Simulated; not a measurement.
# MnBr2, r2SCAN: a self-consistent calculation at fixed positions

Program: an electronic-structure code (development build), plane waves with its own PAW datasets. The cell is a known structure type with other elements put in, at an estimated volume. It was generated, and needn't be a real material.

## Input

Lengths are in Å, energies in eV and positions fractional. Keys for the starting density, mixing and convergence are left out.

```yaml
crystal:
  lattice:
    - [3.916871, 0.0, 0.0]
    - [-1.958436, 3.39211, 0.0]
    - [0.0, -2.261403, 6.188072]
  atoms:
    - { symbol: Mn, position: [0.0, 0.0, 0.0] }
    - { symbol: Br, position: [0.25, 0.5, 0.75] }
    - { symbol: Br, position: [0.75, 0.5, 0.25] }
kpoints:
  mp_grid: { grid: [5, 6, 3], shift: [0.0, 0.0, 0.5] }
magnetization:
  spin_polarized: false
scf:
  occupations: { method: fermi_dirac }
  lower_state_search: "off"
hamiltonian:
  pseudopotentials: { kind: paw }
  xc: r2scan
basis:
  ecutwfc: 500
```

## Result

- Free energy: -9489.5224 eV per cell, -3163.1741 eV per atom (its zero depends on the PAW datasets)
- Energy extrapolated to zero smearing: -9489.4081 eV per cell
- Valence electrons: 29
- k-points at the start of the run: 46
- Spin: not polarised

Electrons near each atom are the smooth valence density's integral over a sphere (radii in Å: Mn 1.40, Br 1.40). The spheres may overlap, only waves up to 11 Å⁻¹ are summed, and the values aren't ionic charges.

| Atom | Electrons |
|---|---|
| Mn 1 | 13.86 |
| Br 2 | 6.05 |
| Br 3 | 6.05 |

Long-wave Fourier components of the smooth valence density, as its integral over the cell times exp(-iG·r), in electrons:

| h k l | d, Å | Re | Im |
|---|---|---|---|
| 0 0 1 | 6.188 | 13.5 | 0.00 |
| 1 0 0 | 3.337 | 10.9 | 0.00 |
| 0 1 -1 | 3.337 | 10.9 | 0.00 |
| 1 -1 0 | 3.337 | 10.9 | 0.00 |
| 1 -1 1 | 3.186 | 4.37 | 0.00 |
| 0 1 0 | 3.186 | 4.37 | 0.00 |
| 1 0 -1 | 3.186 | 4.37 | 0.00 |
| 0 0 2 | 3.094 | 4.53 | 0.00 |
| 0 1 -2 | 2.739 | 14.4 | 0.00 |
| 1 0 1 | 2.739 | 14.4 | 0.00 |
| 1 -1 -1 | 2.739 | 14.4 | 0.00 |
| 0 1 1 | 2.504 | 9.13 | 0.00 |
| 1 0 -2 | 2.504 | 9.13 | 0.00 |
| 1 -1 2 | 2.504 | 9.13 | 0.00 |

This state isn't known to be the ground state.
